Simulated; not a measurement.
# Cd2Ce2, a composed functional +U: a self-consistent calculation at fixed positions

Program: an electronic-structure code (development build), plane waves with its own PAW datasets. The cell is strained, with displaced atoms. It was generated, and needn't be a real material.

## Input

Lengths are in Å, energies in eV and positions fractional. Keys for the starting density, mixing and convergence are left out.

```yaml
crystal:
  lattice:
    - [7.724251, 0.010753, 0.016177]
    - [0.005376, 3.941215, -0.020754]
    - [0.008088, -0.020754, 3.800679]
  atoms:
    - { symbol: Cd, position: [0.995552, 0.988897, 0.944365] }
    - { symbol: Cd, position: [0.496587, 0.086612, 0.049666] }
    - { symbol: Ce, position: [0.261603, 0.50046, 0.47887] }
    - { symbol: Ce, position: [0.744362, 0.458645, 0.534404] }
kpoints:
  mp_grid: { grid: [3, 5, 5], shift: [0.0, 0.5, 0.5] }
magnetization:
  spin_polarized: false
scf:
  occupations: { method: cold, width: 0.0403 }
hamiltonian:
  pseudopotentials: { kind: paw }
  xc: { exchange: { rpw86: 0.26, rpbe: 0.74 }, correlation: lyp }
  hubbard:
    projectors: all-electron-ortho-atomic
    sites: [{ species: Ce, l: f, u_eff: 3.43 }]
basis:
  ecutwfc: 420
```

## Result

- Free energy: -29720.2272 eV per cell, -7430.0568 eV per atom (its zero depends on the PAW datasets)
- Energy extrapolated to zero smearing: -29720.2259 eV per cell
- Valence electrons: 64
- k-points at the start of the run: 38
- Spin: not polarised

Electrons near each atom are the smooth valence density's integral over a sphere (radii in Å: Cd 1.40, Ce 1.40). The spheres may overlap, only waves up to 11 Å⁻¹ are summed, and the values aren't ionic charges.

| Atom | Electrons |
|---|---|
| Cd 1 | 18.83 |
| Cd 2 | 18.92 |
| Ce 3 | 9.33 |
| Ce 4 | 9.33 |

Eigenvalues of the Hubbard occupation matrices (for one spin):

- Ce 3 4f: 0.00 0.00 0.00 0.01 0.01 0.01 0.50
- Ce 4 4f: 0.00 0.00 0.00 0.01 0.01 0.01 0.48

Long-wave Fourier components of the smooth valence density, as its integral over the cell times exp(-iG·r), in electrons:

| h k l | d, Å | Re | Im |
|---|---|---|---|
| 1 0 0 | 7.724 | -1.11 | 0.15 |
| 0 1 0 | 3.941 | 16.1 | -8.77 |
| 2 0 0 | 3.862 | 18.3 | 2.05 |
| 0 0 1 | 3.800 | 16.8 | 1.07 |
| 1 1 0 | 3.514 | 4.03 | 9.12 |
| 1 -1 0 | 3.506 | 1.43 | -8.47 |
| 1 0 1 | 3.416 | -1.73 | 9.69 |
| 1 0 -1 | 3.404 | 2.56 | -9.36 |
| 2 1 0 | 2.762 | 31.2 | -3.83 |
| 2 -1 0 | 2.755 | 30.8 | 5.55 |
| 0 1 -1 | 2.751 | 31.7 | -5.17 |
| 0 1 1 | 2.721 | 27.1 | -3.71 |
| 2 0 1 | 2.715 | 31.0 | 1.00 |
| 2 0 -1 | 2.703 | 30.7 | 0.75 |

This state isn't known to be the ground state.
